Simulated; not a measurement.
# GaAu2, PBE: a self-consistent calculation at fixed positions

Program: an electronic-structure code (development build), plane waves with its own PAW datasets. The system is an isolated atom, molecule or cluster in a periodic box.

## Input

Lengths are in Å, energies in eV and positions fractional. Keys for the starting density, mixing and convergence are left out.

```yaml
crystal:
  lattice:
    - [13.411548, 0.0, 0.0]
    - [0.0, 10.992084, 0.0]
    - [0.0, 0.0, 10.563529]
  atoms:
    - { symbol: Ga, position: [0.501463974, 0.479202583, 0.434512955] }
    - { symbol: Au, position: [0.657758354, 0.582427649, 0.561629825] }
    - { symbol: Au, position: [0.342241646, 0.417572351, 0.565487045] }
kpoints:
  mp_grid: { grid: [1, 1, 1], shift: [0.0, 0.0, 0.0] }
magnetization:
  spin_polarized: false
scf:
  occupations: { method: fermi_dirac, width: 0.0146 }
  lower_state_search: "off"
hamiltonian:
  pseudopotentials: { kind: paw }
  xc: pbe
basis:
  ecutwfc: 420
```

## Result

- Free energy: -30077.4419 eV per cell, -10025.8140 eV per atom (its zero depends on the PAW datasets)
- Energy extrapolated to zero smearing: -30077.4318 eV per cell
- Valence electrons: 51
- k-points at the start of the run: 1
- Spin: not polarised

Electrons near each atom are the smooth valence density's integral over a sphere (radii in Å: Ga 1.40, Au 1.40). The spheres may overlap, only waves up to 11 Å⁻¹ are summed, and the values aren't ionic charges.

| Atom | Electrons |
|---|---|
| Ga 1 | 11.57 |
| Au 2 | 17.64 |
| Au 3 | 17.67 |

Long-wave Fourier components of the smooth valence density, as its integral over the cell times exp(-iG·r), in electrons:

| h k l | d, Å | Re | Im |
|---|---|---|---|
| 1 0 0 | 13.412 | -32.9 | 0.12 |
| 0 1 0 | 10.992 | -44.1 | -1.61 |
| 0 0 1 | 10.563 | -45.0 | 9.28 |
| 1 1 0 | 8.502 | 14.2 | 1.44 |
| 1 -1 0 | 8.502 | 43.8 | -1.69 |
| 1 0 1 | 8.299 | 29.4 | -3.08 |
| 1 0 -1 | 8.299 | 28.7 | 2.60 |
| 0 1 1 | 7.617 | 38.6 | -5.80 |
| 0 1 -1 | 7.617 | 39.4 | 8.48 |
| 2 0 0 | 6.706 | -2.02 | -0.21 |
| 1 1 1 | 6.623 | -12.4 | -4.79 |
| 1 1 -1 | 6.623 | -12.8 | 2.55 |
| 1 -1 1 | 6.623 | -39.5 | 8.77 |
| 1 -1 -1 | 6.623 | -37.9 | -5.63 |

This state isn't known to be the ground state.
